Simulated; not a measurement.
# K2H2, r2SCAN: a self-consistent calculation at fixed positions

Program: an electronic-structure code (development build), plane waves with its own PAW datasets. The cell is strained, with displaced atoms. It was generated, and needn't be a real material.

## Input

Lengths are in Å, energies in eV and positions fractional. Keys for the starting density, mixing and convergence are left out.

```yaml
crystal:
  lattice:
    - [-2.704283, 5.487919, 2.712059]
    - [2.915644, 0.035323, 2.852774]
    - [2.912486, 2.82882, 0.038481]
  atoms:
    - { symbol: K, position: [0.051615, 0.046514, 0.949204] }
    - { symbol: K, position: [0.521505, 0.47738, 0.010993] }
    - { symbol: H, position: [0.270664, 0.727411, 0.520738] }
    - { symbol: H, position: [0.737206, 0.225294, 0.509312] }
kpoints:
  mp_grid: { grid: [3, 5, 6], shift: [0.5, 0.5, 0.5] }
magnetization:
  spin_polarized: false
scf:
  occupations: { method: methfessel_paxton, width: 0.0281 }
  lower_state_search: "off"
hamiltonian:
  pseudopotentials: { kind: paw }
  xc: r2scan
basis:
  ecutwfc: 500
```

## Result

- Free energy: -3117.8910 eV per cell, -779.4728 eV per atom (its zero depends on the PAW datasets)
- Energy extrapolated to zero smearing: -3117.8910 eV per cell
- Valence electrons: 20
- k-points at the start of the run: 45
- Spin: not polarised

Electrons near each atom are the smooth valence density's integral over a sphere (radii in Å: K 1.40, H 0.66). The spheres may overlap, only waves up to 11 Å⁻¹ are summed, and the values aren't ionic charges.

| Atom | Electrons |
|---|---|
| K 1 | 7.83 |
| K 2 | 7.84 |
| H 3 | 0.63 |
| H 4 | 0.61 |

Long-wave Fourier components of the smooth valence density, as its integral over the cell times exp(-iG·r), in electrons:

| h k l | d, Å | Re | Im |
|---|---|---|---|
| 1 0 0 | 6.307 | -0.58 | -1.36 |
| 0 1 1 | 3.501 | -0.08 | -0.28 |
| 0 1 0 | 3.413 | -0.17 | -2.39 |
| 1 0 1 | 3.392 | 0.37 | 1.08 |
| 1 1 1 | 3.314 | 8.87 | -1.99 |
| 1 -1 0 | 3.260 | 8.83 | -1.34 |
| 0 0 1 | 3.256 | 8.72 | 1.49 |
| 2 0 0 | 3.154 | 7.56 | -4.50 |
| 1 -1 -1 | 2.858 | 10.9 | -2.80 |
| 1 1 0 | 2.797 | 10.2 | -2.51 |
| 2 0 1 | 2.776 | 10.4 | -3.31 |
| 2 1 1 | 2.575 | -0.40 | -1.66 |
| 1 0 -1 | 2.565 | -0.77 | -2.28 |
| 2 -1 0 | 2.560 | 0.34 | 0.18 |

This state isn't known to be the ground state.
